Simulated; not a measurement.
# Al8W4, LDA: a self-consistent calculation at fixed positions

Program: an electronic-structure code (development build), plane waves with its own PAW datasets. The cell is a known structure type with other elements put in, then strained and with its atoms displaced. It was generated, and needn't be a real material.

## Input

Lengths are in Å, energies in eV and positions fractional. Keys for the starting density, mixing and convergence are left out.

```yaml
crystal:
  lattice:
    - [5.039836, 0.003296, 0.141365]
    - [-2.517064, 4.347354, -0.080405]
    - [0.230432, -0.018299, 8.411828]
  atoms:
    - { symbol: Al, position: [0.016985, 0.009493, 0.004029] }
    - { symbol: Al, position: [0.003504, 0.980501, 0.508268] }
    - { symbol: W, position: [0.330847, 0.665345, 0.059128] }
    - { symbol: W, position: [0.669531, 0.337553, 0.562966] }
    - { symbol: W, position: [0.344689, 0.671991, 0.423696] }
    - { symbol: W, position: [0.666848, 0.330244, 0.932991] }
    - { symbol: Al, position: [0.829361, 0.638271, 0.252007] }
    - { symbol: Al, position: [0.151785, 0.830724, 0.74189] }
    - { symbol: Al, position: [0.343449, 0.176855, 0.243131] }
    - { symbol: Al, position: [0.152405, 0.315319, 0.75126] }
    - { symbol: Al, position: [0.819663, 0.158218, 0.244144] }
    - { symbol: Al, position: [0.656727, 0.824568, 0.739499] }
kpoints:
  mp_grid: { grid: [4, 4, 2], shift: [0.5, 0.0, 0.0] }
magnetization:
  spin_polarized: false
scf:
  occupations: { method: fermi_dirac }
  lower_state_search: "off"
hamiltonian:
  pseudopotentials: { kind: paw }
  xc: lda
basis:
  ecutwfc: 420
```

## Result

- Free energy: -44619.3134 eV per cell, -3718.2761 eV per atom (its zero depends on the PAW datasets)
- Energy extrapolated to zero smearing: -44619.1740 eV per cell
- Valence electrons: 80
- k-points at the start of the run: 16
- Spin: not polarised

Electrons near each atom are the smooth valence density's integral over a sphere (radii in Å: Al 1.40, W 1.40). The spheres may overlap, only waves up to 11 Å⁻¹ are summed, and the values aren't ionic charges.

| Atom | Electrons |
|---|---|
| Al 1 | 2.55 |
| Al 2 | 2.58 |
| W 3 | 12.25 |
| W 4 | 12.26 |
| W 5 | 12.26 |
| W 6 | 12.25 |
| Al 7 | 2.60 |
| Al 8 | 2.63 |
| Al 9 | 2.60 |
| Al 10 | 2.60 |
| Al 11 | 2.59 |
| Al 12 | 2.58 |

Long-wave Fourier components of the smooth valence density, as its integral over the cell times exp(-iG·r), in electrons:

| h k l | d, Å | Re | Im |
|---|---|---|---|
| 0 0 1 | 8.402 | 0.34 | -0.33 |
| 1 0 0 | 4.360 | -16.4 | 0.45 |
| 1 -1 0 | 4.354 | -15.9 | -0.27 |
| 0 1 0 | 4.349 | -16.0 | 0.07 |
| 0 0 2 | 4.201 | 21.1 | 1.03 |
| 1 -1 1 | 3.948 | 10.5 | 0.87 |
| 1 0 1 | 3.944 | -10.8 | -0.25 |
| 0 1 -1 | 3.869 | -11.2 | -0.71 |
| 0 1 1 | 3.855 | 10.9 | -0.07 |
| 1 0 -1 | 3.799 | 11.2 | -1.81 |
| 1 -1 -1 | 3.789 | -11.7 | 0.16 |
| 1 -1 2 | 3.102 | -10.5 | -1.05 |
| 1 0 2 | 3.097 | -9.18 | -0.95 |
| 0 1 -2 | 3.028 | -8.61 | 0.30 |

This state isn't known to be the ground state.
